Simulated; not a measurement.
# Y2Mo2C3, r2SCAN: a self-consistent calculation at fixed positions

Program: an electronic-structure code (development build), plane waves with its own PAW datasets. The cell is a known structure type with other elements put in, at an estimated volume. It was generated, and needn't be a real material.

## Input

Lengths are in Å, energies in eV and positions fractional. Keys for the starting density, mixing and convergence are left out.

```yaml
crystal:
  lattice:
    - [0.0, 3.32171, 0.0]
    - [5.871735, -1.660855, 0.0]
    - [2.234979, 0.0, -5.237301]
  atoms:
    - { symbol: "Y", position: [0.39147, 0.78294, 0.81937] }
    - { symbol: "Y", position: [0.60853, 0.21706, 0.18063] }
    - { symbol: Mo, position: [0.15766, 0.31532, 0.6741] }
    - { symbol: Mo, position: [0.84234, 0.68468, 0.3259] }
    - { symbol: C, position: [0.2512, 0.5024, 0.268] }
    - { symbol: C, position: [0.7488, 0.4976, 0.732] }
    - { symbol: C, position: [0.0, 0.0, 0.0] }
kpoints:
  mp_grid: { grid: [6, 4, 4], shift: [0.0, 0.0, 0.0] }
magnetization:
  spin_polarized: false
scf:
  occupations: { method: tetrahedron }
  lower_state_search: "off"
hamiltonian:
  pseudopotentials: { kind: paw }
  xc: r2scan
basis:
  ecutwfc: 500
```

## Result

- Free energy: -18412.7816 eV per cell, -2630.3974 eV per atom (its zero depends on the PAW datasets)
- Valence electrons: 62
- k-points at the start of the run: 52
- Spin: not polarised

Electrons near each atom are the smooth valence density's integral over a sphere (radii in Å: Y 1.40, Mo 1.40, C 1.06). The spheres may overlap, only waves up to 11 Å⁻¹ are summed, and the values aren't ionic charges.

| Atom | Electrons |
|---|---|
| Y 1 | 9.03 |
| Y 2 | 9.03 |
| Mo 3 | 13.13 |
| Mo 4 | 13.13 |
| C 5 | 3.99 |
| C 6 | 3.99 |
| C 7 | 3.92 |

Long-wave Fourier components of the smooth valence density, as its integral over the cell times exp(-iG·r), in electrons:

| h k l | d, Å | Re | Im |
|---|---|---|---|
| 0 1 0 | 5.401 | -9.10 | 0.00 |
| 0 0 1 | 5.237 | -0.62 | 0.00 |
| 0 1 1 | 4.823 | 13.2 | 0.00 |
| 0 1 -1 | 3.186 | 3.68 | 0.00 |
| 1 0 0 | 3.175 | 2.80 | 0.00 |
| 1 -1 0 | 3.175 | 2.80 | 0.00 |
| 0 2 1 | 2.910 | -10.9 | 0.00 |
| 1 0 1 | 2.865 | 7.31 | 0.00 |
| 1 -1 -1 | 2.865 | 7.31 | 0.00 |
| 0 1 2 | 2.833 | -9.37 | 0.00 |
| 0 2 0 | 2.700 | -11.3 | 0.00 |
| 0 0 2 | 2.619 | -15.1 | 0.00 |
| 1 0 -1 | 2.586 | -14.8 | 0.00 |
| 1 -1 1 | 2.586 | -14.8 | 0.00 |

This state isn't known to be the ground state.
